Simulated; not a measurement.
# Li4Ge2Te2O12, a composed functional: a self-consistent calculation at fixed positions

Program: an electronic-structure code (development build), plane waves with its own PAW datasets. The cell is strained, with displaced atoms. It was generated, and needn't be a real material.

## Input

Lengths are in Å, energies in eV and positions fractional. Keys for the starting density, mixing and convergence are left out.

```yaml
crystal:
  lattice:
    - [7.441689, 4.41804, 0.124117]
    - [-2.486327, 4.428023, -0.034128]
    - [0.078557, -2.944351, 4.78109]
  atoms:
    - { symbol: Li, position: [0.122718, 0.41317, 0.885076] }
    - { symbol: Li, position: [0.664049, 0.95686, 0.905935] }
    - { symbol: Li, position: [0.018361, 0.079476, 0.097419] }
    - { symbol: Li, position: [0.510236, 0.580484, 0.121087] }
    - { symbol: Ge, position: [0.256876, 0.758347, 0.535757] }
    - { symbol: Ge, position: [0.764022, 0.298795, 0.553375] }
    - { symbol: Te, position: [0.407514, 0.213176, 0.450353] }
    - { symbol: Te, position: [0.926117, 0.716676, 0.479008] }
    - { symbol: O, position: [0.438269, 0.064465, 0.765471] }
    - { symbol: O, position: [0.927112, 0.537776, 0.728012] }
    - { symbol: O, position: [0.108827, 0.998969, 0.755024] }
    - { symbol: O, position: [0.632616, 0.489307, 0.722629] }
    - { symbol: O, position: [0.310723, 0.570892, 0.729721] }
    - { symbol: O, position: [0.804616, 0.082295, 0.725798] }
    - { symbol: O, position: [0.049607, 0.525883, 0.258806] }
    - { symbol: O, position: [0.539828, 0.022548, 0.261223] }
    - { symbol: O, position: [0.358442, 0.474159, 0.262932] }
    - { symbol: O, position: [0.846536, 0.943362, 0.245895] }
    - { symbol: O, position: [0.21596, 0.971386, 0.254925] }
    - { symbol: O, position: [0.71936, 0.441972, 0.261923] }
kpoints:
  mp_grid: { grid: [2, 4, 4], shift: [0.0, 0.0, 0.0] }
magnetization:
  spin_polarized: false
scf:
  occupations: { method: fermi_dirac, width: 0.0511 }
  lower_state_search: "off"
hamiltonian:
  pseudopotentials: { kind: paw }
  xc: { exchange: r2scan, correlation: pbe }
basis:
  ecutwfc: 500
```

## Result

- Free energy: -30237.0474 eV per cell, -1511.8524 eV per atom (its zero depends on the PAW datasets)
- Energy extrapolated to zero smearing: -30237.0474 eV per cell
- Valence electrons: 144
- k-points at the start of the run: 20
- Spin: not polarised

Electrons near each atom are the smooth valence density's integral over a sphere (radii in Å: Li 1.40, Ge 1.40, Te 1.40, O 0.95). The spheres may overlap, only waves up to 11 Å⁻¹ are summed, and the values aren't ionic charges.

| Atom | Electrons |
|---|---|
| Li 1 | 3.30 |
| Li 2 | 3.07 |
| Li 3 | 3.30 |
| Li 4 | 3.25 |
| Ge 5 | 14.16 |
| Ge 6 | 15.51 |
| Te 7 | 15.20 |
| Te 8 | 15.07 |
| O 9 | 5.65 |
| O 10 | 5.95 |
| O 11 | 5.80 |
| O 12 | 5.88 |
| O 13 | 5.81 |
| O 14 | 5.80 |
| O 15 | 5.94 |
| O 16 | 5.94 |
| O 17 | 5.77 |
| O 18 | 5.68 |
| O 19 | 5.79 |
| O 20 | 5.71 |

Long-wave Fourier components of the smooth valence density, as its integral over the cell times exp(-iG·r), in electrons:

| h k l | d, Å | Re | Im |
|---|---|---|---|
| 1 0 0 | 8.348 | 1.74 | -0.04 |
| 0 0 1 | 4.783 | -42.6 | 0.70 |
| 1 0 -1 | 4.720 | 2.57 | -2.66 |
| 0 1 -1 | 4.511 | 4.61 | 0.04 |
| 0 1 0 | 4.458 | -2.64 | -1.34 |
| 1 1 -1 | 4.226 | -15.0 | -22.7 |
| 2 0 0 | 4.174 | -11.3 | 22.3 |
| 1 -1 0 | 4.117 | -16.4 | -24.7 |
| 1 1 0 | 3.771 | 10.1 | 13.8 |
| 1 -1 1 | 3.753 | 12.7 | 16.8 |
| 1 0 1 | 3.747 | -4.18 | 3.06 |
| 2 0 -1 | 3.657 | 11.6 | -16.2 |
| 2 1 -1 | 3.305 | -4.67 | -3.88 |
| 2 -1 0 | 3.221 | 1.90 | -2.53 |

This state isn't known to be the ground state.
